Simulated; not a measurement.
# Sr2N4H8, a composed functional: a self-consistent calculation at fixed positions

Program: an electronic-structure code (development build), plane waves with its own PAW datasets. The cell is strained, with displaced atoms. It was generated, and needn't be a real material.

## Input

Lengths are in Å, energies in eV and positions fractional. Keys for the starting density, mixing and convergence are left out.

```yaml
crystal:
  lattice:
    - [-0.073665, 5.580397, 0.032496]
    - [5.725124, -0.073665, 0.038687]
    - [2.787014, 2.720846, -5.500711]
  atoms:
    - { symbol: Sr, position: [0.995928, 0.007023, 0.004278] }
    - { symbol: Sr, position: [0.750143, 0.256115, 0.506172] }
    - { symbol: "N", position: [0.233462, 0.237166, 0.527101] }
    - { symbol: "N", position: [0.981264, 0.473635, 0.027368] }
    - { symbol: "N", position: [0.482673, 0.015826, 0.991165] }
    - { symbol: "N", position: [0.75584, 0.772175, 0.475978] }
    - { symbol: H, position: [0.851388, 0.68158, 0.620557] }
    - { symbol: H, position: [0.433118, 0.786465, 0.107197] }
    - { symbol: H, position: [0.533342, 0.687289, 0.610296] }
    - { symbol: H, position: [0.442396, 0.11716, 0.083279] }
    - { symbol: H, position: [0.888184, 0.546315, 0.879517] }
    - { symbol: H, position: [0.299775, 0.112538, 0.43003] }
    - { symbol: H, position: [0.218774, 0.567252, 0.87812] }
    - { symbol: H, position: [0.280749, 0.445733, 0.428668] }
kpoints:
  mp_grid: { grid: [4, 4, 3], shift: [0.5, 0.5, 0.5] }
magnetization:
  spin_polarized: false
scf:
  occupations: { method: methfessel_paxton, width: 0.0146 }
  lower_state_search: "off"
hamiltonian:
  pseudopotentials: { kind: paw }
  xc: { exchange: { pbe: 0.23, rpbe: 0.77 }, correlation: lda }
basis:
  ecutwfc: 420
```

## Result

- Free energy: -8890.2772 eV per cell, -635.0198 eV per atom (its zero depends on the PAW datasets)
- Energy extrapolated to zero smearing: -8890.2772 eV per cell
- Valence electrons: 48
- k-points at the start of the run: 24
- Spin: not polarised

Electrons near each atom are the smooth valence density's integral over a sphere (radii in Å: Sr 1.40, N 1.02, H 0.66). The spheres may overlap, only waves up to 11 Å⁻¹ are summed, and the values aren't ionic charges.

| Atom | Electrons |
|---|---|
| Sr 1 | 8.03 |
| Sr 2 | 8.01 |
| N 3 | 5.11 |
| N 4 | 4.84 |
| N 5 | 5.15 |
| N 6 | 4.92 |
| H 7 | 0.71 |
| H 8 | 0.74 |
| H 9 | 0.79 |
| H 10 | 1.05 |
| H 11 | 0.71 |
| H 12 | 0.80 |
| H 13 | 0.70 |
| H 14 | 0.89 |

Long-wave Fourier components of the smooth valence density, as its integral over the cell times exp(-iG·r), in electrons:

| h k l | d, Å | Re | Im |
|---|---|---|---|
| 0 0 1 | 5.536 | -0.08 | 0.28 |
| 0 1 0 | 5.113 | 6.64 | -7.41 |
| 0 1 1 | 5.055 | 7.03 | 4.97 |
| 1 0 0 | 5.006 | 6.47 | 5.87 |
| 1 0 1 | 4.958 | 6.39 | -6.73 |
| 1 -1 0 | 4.048 | -0.05 | -0.11 |
| 1 1 1 | 3.944 | 0.15 | -0.69 |
| 1 -1 1 | 3.269 | -6.53 | -0.33 |
| 1 -1 -1 | 3.266 | -6.91 | -0.85 |
| 1 1 0 | 3.240 | -6.64 | -1.64 |
| 1 1 2 | 3.185 | -6.86 | -1.03 |
| 0 1 -1 | 3.122 | 4.34 | 4.52 |
| 1 0 -1 | 3.095 | 4.11 | -4.71 |
| 0 1 2 | 3.082 | 4.21 | -6.06 |

This state isn't known to be the ground state.
